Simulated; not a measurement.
# Rh12Ta4, PBE: a self-consistent calculation at fixed positions

Program: an electronic-structure code (development build), plane waves with its own PAW datasets. The cell is disordered. It was generated, and needn't be a real material.

## Input

Lengths are in Å, energies in eV and positions fractional. Keys for the starting density, mixing and convergence are left out.

```yaml
crystal:
  lattice:
    - [6.926567, 0.235439, -0.530227]
    - [-0.390692, 5.348297, 0.218063]
    - [1.216488, -0.51468, 6.194224]
  atoms:
    - { symbol: Rh, position: [0.204274, 0.794066, 0.969091] }
    - { symbol: Rh, position: [0.929957, 0.757665, 0.688055] }
    - { symbol: Rh, position: [0.88143, 0.960729, 0.077758] }
    - { symbol: Rh, position: [0.712959, 0.058364, 0.615349] }
    - { symbol: Rh, position: [0.447371, 0.295975, 0.355611] }
    - { symbol: Rh, position: [0.27488, 0.383512, 0.06433] }
    - { symbol: Rh, position: [0.658904, 0.531327, 0.110727] }
    - { symbol: Rh, position: [0.516964, 0.668422, 0.818085] }
    - { symbol: Rh, position: [0.00561, 0.326666, 0.633382] }
    - { symbol: Rh, position: [0.333893, 0.202214, 0.713108] }
    - { symbol: Rh, position: [0.551571, 0.876703, 0.334214] }
    - { symbol: Rh, position: [0.705853, 0.478667, 0.528563] }
    - { symbol: Ta, position: [0.141516, 0.031626, 0.329961] }
    - { symbol: Ta, position: [0.27282, 0.659725, 0.550626] }
    - { symbol: Ta, position: [0.553869, 0.096366, 0.991513] }
    - { symbol: Ta, position: [0.981483, 0.578105, 0.255831] }
kpoints:
  mp_grid: { grid: [3, 4, 3], shift: [0.0, 0.5, 0.5] }
magnetization:
  spin_polarized: false
scf:
  occupations: { method: fermi_dirac }
  lower_state_search: "off"
hamiltonian:
  pseudopotentials: { kind: paw }
  xc: pbe
basis:
  ecutwfc: 420
```

## Result

- Free energy: -116556.1850 eV per cell, -7284.7616 eV per atom (its zero depends on the PAW datasets)
- Energy extrapolated to zero smearing: -116555.9514 eV per cell
- Valence electrons: 256
- k-points at the start of the run: 18
- Spin: not polarised

Electrons near each atom are the smooth valence density's integral over a sphere (radii in Å: Rh 1.40, Ta 1.40). The spheres may overlap, only waves up to 11 Å⁻¹ are summed, and the values aren't ionic charges.

| Atom | Electrons |
|---|---|
| Rh 1 | 16.85 |
| Rh 2 | 16.78 |
| Rh 3 | 16.60 |
| Rh 4 | 16.85 |
| Rh 5 | 17.30 |
| Rh 6 | 16.94 |
| Rh 7 | 16.88 |
| Rh 8 | 16.95 |
| Rh 9 | 16.76 |
| Rh 10 | 16.71 |
| Rh 11 | 16.88 |
| Rh 12 | 17.06 |
| Ta 13 | 11.58 |
| Ta 14 | 11.64 |
| Ta 15 | 11.77 |
| Ta 16 | 11.64 |

Long-wave Fourier components of the smooth valence density, as its integral over the cell times exp(-iG·r), in electrons:

| h k l | d, Å | Re | Im |
|---|---|---|---|
| 1 0 0 | 6.901 | -19.7 | 2.66 |
| 0 0 1 | 6.284 | -7.60 | 5.18 |
| 0 1 0 | 5.355 | -6.48 | 5.80 |
| 1 0 1 | 4.929 | -2.72 | -6.63 |
| 1 0 -1 | 4.407 | -3.63 | -21.1 |
| 1 -1 0 | 4.306 | 17.4 | -9.29 |
| 0 1 -1 | 4.182 | 7.68 | 16.1 |
| 1 1 0 | 4.159 | -7.80 | 16.2 |
| 0 1 1 | 3.977 | 2.77 | 16.9 |
| 1 -1 1 | 3.751 | 3.64 | -4.11 |
| 1 1 1 | 3.514 | 13.5 | 11.7 |
| 2 0 0 | 3.450 | 2.55 | -5.41 |
| 1 1 -1 | 3.424 | 11.5 | 9.81 |
| 1 -1 -1 | 3.382 | 23.7 | 8.82 |

This state isn't known to be the ground state.
